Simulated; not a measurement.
# Au8In4Rb2, a composed functional: a self-consistent calculation at fixed positions

Program: an electronic-structure code (development build), plane waves with its own PAW datasets. The cell matches entry 4110909 of the Crystallography Open Database, at 1.022 times its volume per atom.

## Input

Lengths are in Å, energies in eV and positions fractional. Keys for the starting density, mixing and convergence are left out.

```yaml
crystal:
  lattice:
    - [-4.44995556, 4.44995556, 4.16724041]
    - [4.44995556, -4.44995556, 4.16724041]
    - [4.44995556, 4.44995556, -4.16724041]
  atoms:
    - { symbol: Au, position: [0.98644, 0.48644, 0.80394] }
    - { symbol: Au, position: [0.48644, 0.6825, 0.5] }
    - { symbol: Au, position: [0.6825, 0.1825, 0.19606] }
    - { symbol: Au, position: [0.1825, 0.98644, 0.5] }
    - { symbol: Au, position: [0.51356, 0.3175, 0.5] }
    - { symbol: Au, position: [0.01356, 0.51356, 0.19606] }
    - { symbol: Au, position: [0.8175, 0.01356, 0.5] }
    - { symbol: Au, position: [0.3175, 0.8175, 0.80394] }
    - { symbol: In, position: [0.641, 0.141, 0.782] }
    - { symbol: In, position: [0.141, 0.359, 0.5] }
    - { symbol: In, position: [0.359, 0.859, 0.218] }
    - { symbol: In, position: [0.859, 0.641, 0.5] }
    - { symbol: Rb, position: [0.25, 0.25, 0.0] }
    - { symbol: Rb, position: [0.75, 0.75, 0.0] }
kpoints:
  mp_grid: { grid: [3, 3, 3], shift: [0.0, 0.0, 0.0] }
magnetization:
  spin_polarized: false
scf:
  occupations: { method: fermi_dirac }
  lower_state_search: "off"
hamiltonian:
  pseudopotentials: { kind: paw }
  xc: { exchange: { rpbe: 0.81, slater: 0.19 }, correlation: pbe }
basis:
  ecutwfc: 420
```

## Result

- Free energy: -133478.7219 eV per cell, -9534.1944 eV per atom (its zero depends on the PAW datasets)
- Energy extrapolated to zero smearing: -133478.6457 eV per cell
- Valence electrons: 222
- k-points at the start of the run: 6
- Spin: not polarised

Electrons near each atom are the smooth valence density's integral over a sphere (radii in Å: Au 1.40, In 1.40, Rb 1.40). The spheres may overlap, only waves up to 11 Å⁻¹ are summed, and the values aren't ionic charges.

| Atom | Electrons |
|---|---|
| Au 1 | 17.85 |
| Au 2 | 17.85 |
| Au 3 | 17.85 |
| Au 4 | 17.85 |
| Au 5 | 17.85 |
| Au 6 | 17.85 |
| Au 7 | 17.85 |
| Au 8 | 17.85 |
| In 9 | 11.46 |
| In 10 | 11.46 |
| In 11 | 11.46 |
| In 12 | 11.46 |
| Rb 13 | 7.50 |
| Rb 14 | 7.50 |

Long-wave Fourier components of the smooth valence density, as its integral over the cell times exp(-iG·r), in electrons:

| h k l | d, Å | Re | Im |
|---|---|---|---|
| 0 0 1 | 6.293 | -48.6 | 0.00 |
| 1 -1 0 | 6.293 | -48.6 | 0.00 |
| 1 -1 1 | 4.450 | -36.1 | 0.00 |
| 1 -1 -1 | 4.450 | -36.1 | 0.00 |
| 1 1 -1 | 4.167 | -30.9 | 0.00 |
| 0 1 1 | 3.592 | -15.6 | 0.00 |
| 0 1 -2 | 3.592 | 15.6 | 0.00 |
| 1 0 1 | 3.592 | 15.6 | 0.00 |
| 1 0 -2 | 3.592 | -15.6 | 0.00 |
| 1 -2 0 | 3.592 | 15.6 | 0.00 |
| 1 -2 1 | 3.592 | -15.6 | 0.00 |
| 2 -1 0 | 3.592 | -15.6 | 0.00 |
| 2 -1 -1 | 3.592 | 15.6 | 0.00 |
| 0 2 -1 | 3.474 | -6.42 | 0.00 |

This state isn't known to be the ground state.
